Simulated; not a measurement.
# Cs2Cu4Cl6, r2SCAN: a self-consistent calculation at fixed positions

Program: an electronic-structure code (development build), plane waves with its own PAW datasets. The cell is a known structure type with other elements put in, then strained and with its atoms displaced. It was generated, and needn't be a real material.

## Input

Lengths are in Å, energies in eV and positions fractional. Keys for the starting density, mixing and convergence are left out.

```yaml
crystal:
  lattice:
    - [4.763271, 6.298911, -0.107756]
    - [4.608675, -6.175322, 0.009014]
    - [0.05815, 0.054974, -5.630917]
  atoms:
    - { symbol: Cs, position: [0.678501, 0.325935, 0.729] }
    - { symbol: Cs, position: [0.325526, 0.707078, 0.281887] }
    - { symbol: Cu, position: [0.833686, 0.822901, 0.007445] }
    - { symbol: Cu, position: [0.162055, 0.157519, 0.496343] }
    - { symbol: Cu, position: [0.144356, 0.158846, 0.012788] }
    - { symbol: Cu, position: [0.835113, 0.867123, 0.524962] }
    - { symbol: Cl, position: [0.11948, 0.886834, 0.757221] }
    - { symbol: Cl, position: [0.890806, 0.145644, 0.243994] }
    - { symbol: Cl, position: [0.597425, 0.841483, 0.724154] }
    - { symbol: Cl, position: [0.420091, 0.175231, 0.27006] }
    - { symbol: Cl, position: [0.820541, 0.581238, 0.274319] }
    - { symbol: Cl, position: [0.181637, 0.398636, 0.74678] }
kpoints:
  mp_grid: { grid: [3, 3, 3], shift: [0.0, 0.0, 0.0] }
magnetization:
  spin_polarized: false
scf:
  occupations: { method: fermi_dirac }
  lower_state_search: "off"
hamiltonian:
  pseudopotentials: { kind: paw }
  xc: r2scan
basis:
  ecutwfc: 500
```

## Result

- Free energy: -44411.0532 eV per cell, -3700.9211 eV per atom (its zero depends on the PAW datasets)
- Energy extrapolated to zero smearing: -44411.0531 eV per cell
- Valence electrons: 136
- k-points at the start of the run: 14
- Spin: not polarised

Electrons near each atom are the smooth valence density's integral over a sphere (radii in Å: Cs 1.40, Cu 1.40, Cl 1.28). The spheres may overlap, only waves up to 11 Å⁻¹ are summed, and the values aren't ionic charges.

| Atom | Electrons |
|---|---|
| Cs 1 | 6.68 |
| Cs 2 | 6.68 |
| Cu 3 | 18.21 |
| Cu 4 | 18.43 |
| Cu 5 | 18.39 |
| Cu 6 | 18.46 |
| Cl 7 | 6.24 |
| Cl 8 | 6.22 |
| Cl 9 | 6.31 |
| Cl 10 | 6.23 |
| Cl 11 | 6.22 |
| Cl 12 | 6.27 |

Long-wave Fourier components of the smooth valence density, as its integral over the cell times exp(-iG·r), in electrons:

| h k l | d, Å | Re | Im |
|---|---|---|---|
| 1 0 0 | 7.582 | 36.5 | 1.88 |
| 0 1 0 | 7.401 | 38.7 | -2.09 |
| 1 -1 0 | 6.235 | 63.7 | 2.50 |
| 0 0 1 | 5.629 | -4.15 | 0.18 |
| 1 1 0 | 4.684 | -24.1 | -3.23 |
| 1 0 1 | 4.582 | 2.00 | 0.92 |
| 0 1 1 | 4.491 | -6.81 | 2.80 |
| 0 1 -1 | 4.470 | 1.00 | 0.89 |
| 1 0 -1 | 4.460 | 4.89 | 0.72 |
| 1 -1 1 | 4.218 | -1.81 | -0.01 |
| 1 -1 -1 | 4.140 | 4.50 | -4.15 |
| 2 -1 0 | 3.835 | 39.4 | 2.98 |
| 2 0 0 | 3.791 | -32.4 | -2.21 |
| 1 -2 0 | 3.764 | 39.1 | 4.70 |

This state isn't known to be the ground state.
